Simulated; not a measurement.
# Ag2As4Ce2, PBE: a self-consistent calculation at fixed positions

Program: an electronic-structure code (development build), plane waves with its own PAW datasets. The cell matches entry 1525868 of the Crystallography Open Database, at 1.035 times its volume per atom.

## Input

Lengths are in Å, energies in eV and positions fractional. Keys for the starting density, mixing and convergence are left out.

```yaml
crystal:
  lattice:
    - [4.12470303, 0.0, 0.0]
    - [0.0, 4.12470303, 0.0]
    - [0.0, 0.0, 10.64753392]
  atoms:
    - { symbol: Ag, position: [0.75, 0.25, 0.0] }
    - { symbol: Ag, position: [0.25, 0.75, 0.0] }
    - { symbol: As, position: [0.25, 0.25, 0.1747] }
    - { symbol: As, position: [0.75, 0.75, 0.8253] }
    - { symbol: Ce, position: [0.25, 0.25, 0.7293], spin: 1.0 }
    - { symbol: Ce, position: [0.75, 0.75, 0.2707], spin: -1.0 }
    - { symbol: As, position: [0.75, 0.25, 0.5] }
    - { symbol: As, position: [0.25, 0.75, 0.5] }
kpoints:
  mp_grid: { grid: [5, 5, 2], shift: [0.0, 0.0, 0.0] }
magnetization:
  spin_polarized: true
scf:
  occupations: { method: fermi_dirac }
hamiltonian:
  pseudopotentials: { kind: paw }
  xc: pbe
basis:
  ecutwfc: 420
```

## Result

- Free energy: -47763.1394 eV per cell, -5970.3924 eV per atom (its zero depends on the PAW datasets)
- Energy extrapolated to zero smearing: -47762.9574 eV per cell
- Valence electrons: 122
- k-points at the start of the run: 12
- Spin: collinear
- Total spin moment of the cell: about 0.0 μB

Electrons near each atom are the smooth valence density's integral over a sphere (radii in Å: Ag 1.40, As 1.40, Ce 1.40). The spheres may overlap, only waves up to 11 Å⁻¹ are summed, and the values aren't ionic charges. The spin moments are the program's own, from other spheres that don't overlap.

| Atom | Electrons | Spin moment, μB |
|---|---|---|
| Ag 1 | 18.11 | 0.00 |
| Ag 2 | 18.11 | 0.00 |
| As 3 | 14.09 | 0.02 |
| As 4 | 14.09 | -0.02 |
| Ce 5 | 9.29 | 0.62 |
| Ce 6 | 9.29 | -0.62 |
| As 7 | 13.87 | 0.00 |
| As 8 | 13.87 | 0.00 |

Long-wave Fourier components of the smooth valence density, as the integral over the cell of the density times exp(-iG·r), in electrons:

| h k l | d, Å | Re | Im |
|---|---|---|---|
| 0 0 1 | 10.648 | 18.0 | 0.00 |
| 0 0 2 | 5.324 | 27.2 | 0.00 |
| 0 1 1 | 3.846 | -7.93 | 0.00 |
| 0 1 -1 | 3.846 | 7.93 | 0.00 |
| 1 0 1 | 3.846 | -7.93 | 0.00 |
| 1 0 -1 | 3.846 | 7.93 | 0.00 |
| 0 0 3 | 3.549 | -11.6 | 0.00 |
| 0 1 2 | 3.261 | -19.9 | 0.00 |
| 0 1 -2 | 3.261 | 19.9 | 0.00 |
| 1 0 2 | 3.261 | -19.9 | 0.00 |
| 1 0 -2 | 3.261 | 19.9 | 0.00 |
| 1 1 0 | 2.917 | 16.1 | 0.00 |
| 1 -1 0 | 2.917 | -16.1 | 0.00 |
| 1 1 1 | 2.813 | -2.86 | 0.00 |

This state isn't known to be the ground state. An open f shell has many self-consistent states, and a run often ends in a higher one.
